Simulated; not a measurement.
# Co8V4Ga4, PBE: a self-consistent calculation at fixed positions

Program: an electronic-structure code (development build), plane waves with its own PAW datasets. The cell is disordered. It was generated, and needn't be a real material.

## Input

Lengths are in Å, energies in eV and positions fractional. Keys for the starting density, mixing and convergence are left out.

```yaml
crystal:
  lattice:
    - [6.156548, 0.896896, -0.608222]
    - [-1.191, 5.11976, -0.043118]
    - [0.22735, 0.284478, 6.651907]
  atoms:
    - { symbol: Co, position: [0.83053, 0.764637, 0.682946] }
    - { symbol: Co, position: [0.862603, 0.300123, 0.61887] }
    - { symbol: Co, position: [0.597502, 0.530386, 0.460783] }
    - { symbol: Co, position: [0.386723, 0.834974, 0.306319] }
    - { symbol: Co, position: [0.180835, 0.873926, 0.973045] }
    - { symbol: Co, position: [0.78738, 0.52093, 0.976033] }
    - { symbol: Co, position: [0.416283, 0.624096, 0.733921] }
    - { symbol: Co, position: [0.804904, 0.290194, 0.277516] }
    - { symbol: V, position: [0.139463, 0.342569, 0.883926] }
    - { symbol: V, position: [0.50365, 0.07851, 0.655894] }
    - { symbol: V, position: [0.491068, 0.186928, 0.049275] }
    - { symbol: V, position: [0.819325, 0.829618, 0.258321] }
    - { symbol: Ga, position: [0.823911, 0.051924, 0.93044] }
    - { symbol: Ga, position: [0.282859, 0.287422, 0.395678] }
    - { symbol: Ga, position: [0.096402, 0.548847, 0.194347] }
    - { symbol: Ga, position: [0.121555, 0.674832, 0.515337] }
kpoints:
  mp_grid: { grid: [3, 4, 3], shift: [0.0, 0.5, 0.0] }
magnetization:
  spin_polarized: false
scf:
  occupations: { method: fermi_dirac }
  lower_state_search: "off"
hamiltonian:
  pseudopotentials: { kind: paw }
  xc: pbe
basis:
  ecutwfc: 420
```

## Result

- Free energy: -67783.6093 eV per cell, -4236.4756 eV per atom (its zero depends on the PAW datasets)
- Energy extrapolated to zero smearing: -67783.2183 eV per cell
- Valence electrons: 240
- k-points at the start of the run: 18
- Spin: not polarised

Electrons near each atom are the smooth valence density's integral over a sphere (radii in Å: Co 1.39, V 1.40, Ga 1.40). The spheres may overlap, only waves up to 11 Å⁻¹ are summed, and the values aren't ionic charges.

| Atom | Electrons |
|---|---|
| Co 1 | 16.93 |
| Co 2 | 16.96 |
| Co 3 | 17.17 |
| Co 4 | 16.82 |
| Co 5 | 16.75 |
| Co 6 | 16.94 |
| Co 7 | 16.78 |
| Co 8 | 17.09 |
| V 9 | 12.37 |
| V 10 | 12.16 |
| V 11 | 12.31 |
| V 12 | 12.28 |
| Ga 13 | 12.75 |
| Ga 14 | 12.45 |
| Ga 15 | 13.12 |
| Ga 16 | 12.67 |

Long-wave Fourier components of the smooth valence density, as the integral over the cell of the density times exp(-iG·r), in electrons:

| h k l | d, Å | Re | Im |
|---|---|---|---|
| 0 0 1 | 6.649 | -5.65 | 1.77 |
| 1 0 0 | 6.220 | 5.26 | 17.8 |
| 0 1 0 | 5.237 | -24.2 | 9.54 |
| 1 0 -1 | 4.674 | 24.2 | -4.44 |
| 1 0 1 | 4.422 | 11.1 | -2.88 |
| 1 -1 0 | 4.177 | -25.2 | -7.57 |
| 0 1 1 | 4.157 | 13.7 | -5.51 |
| 0 1 -1 | 4.073 | 22.4 | -5.57 |
| 1 1 0 | 3.855 | 7.93 | -7.51 |
| 1 -1 -1 | 3.627 | 4.03 | -28.8 |
| 1 -1 1 | 3.454 | -13.7 | 5.32 |
| 1 1 -1 | 3.363 | -0.75 | 2.66 |
| 0 0 2 | 3.325 | 0.27 | 6.88 |
| 1 1 1 | 3.308 | -6.02 | 6.04 |

This state isn't known to be the ground state. Spin polarisation was switched off, and a magnetic state may lie much lower.
